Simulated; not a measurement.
# GeLiAl, a composed functional: a self-consistent calculation at fixed positions

Program: an electronic-structure code (development build), plane waves with its own PAW datasets. The cell is strained, with displaced atoms. It was generated, and needn't be a real material.

## Input

Lengths are in Å, energies in eV and positions fractional. Keys for the starting density, mixing and convergence are left out.

```yaml
crystal:
  lattice:
    - [-0.044834, 2.965954, 2.958035]
    - [3.023623, -0.07275, 2.985951]
    - [2.975665, 2.945912, -0.024792]
  atoms:
    - { symbol: Ge, position: [0.516548, 0.515457, 0.510214] }
    - { symbol: Li, position: [0.858187, 0.745309, 0.693682] }
    - { symbol: Al, position: [0.289103, 0.151587, 0.269005] }
kpoints:
  mp_grid: { grid: [5, 5, 5], shift: [0.0, 0.0, 0.0] }
magnetization:
  spin_polarized: false
scf:
  occupations: { method: fermi_dirac }
  lower_state_search: "off"
hamiltonian:
  pseudopotentials: { kind: paw }
  xc: { exchange: { rpbe: 0.23, pbe: 0.77 }, correlation: pbesol }
basis:
  ecutwfc: 420
```

## Result

- Free energy: -5047.7375 eV per cell, -1682.5792 eV per atom (its zero depends on the PAW datasets)
- Energy extrapolated to zero smearing: -5047.7271 eV per cell
- Valence electrons: 20
- k-points at the start of the run: 63
- Spin: not polarised

Electrons near each atom are the smooth valence density's integral over a sphere (radii in Å: Ge 1.40, Li 1.40, Al 1.40). The spheres may overlap, only waves up to 11 Å⁻¹ are summed, and the values aren't ionic charges.

| Atom | Electrons |
|---|---|
| Ge 1 | 13.26 |
| Li 2 | 2.99 |
| Al 3 | 2.13 |

Long-wave Fourier components of the smooth valence density, as the integral over the cell of the density times exp(-iG·r), in electrons:

| h k l | d, Å | Re | Im |
|---|---|---|---|
| 0 1 0 | 3.520 | -10.2 | 2.38 |
| 1 0 0 | 3.477 | -9.41 | 1.83 |
| 0 0 1 | 3.447 | -11.3 | 1.76 |
| 1 1 1 | 3.409 | -10.9 | 1.58 |
| 0 1 1 | 3.021 | 7.50 | -2.54 |
| 1 0 1 | 2.991 | 7.39 | -0.85 |
| 1 1 0 | 2.984 | 7.63 | -0.98 |
| 1 -1 0 | 2.159 | 8.73 | -0.97 |
| 0 1 -1 | 2.131 | 8.94 | -0.83 |
| 1 2 1 | 2.124 | 8.48 | -3.15 |
| 1 0 -1 | 2.122 | 8.29 | -1.60 |
| 2 1 1 | 2.094 | 7.79 | -3.94 |
| 1 1 2 | 2.093 | 8.63 | -2.35 |
| 0 2 1 | 1.837 | -5.77 | 0.36 |

This state isn't known to be the ground state.
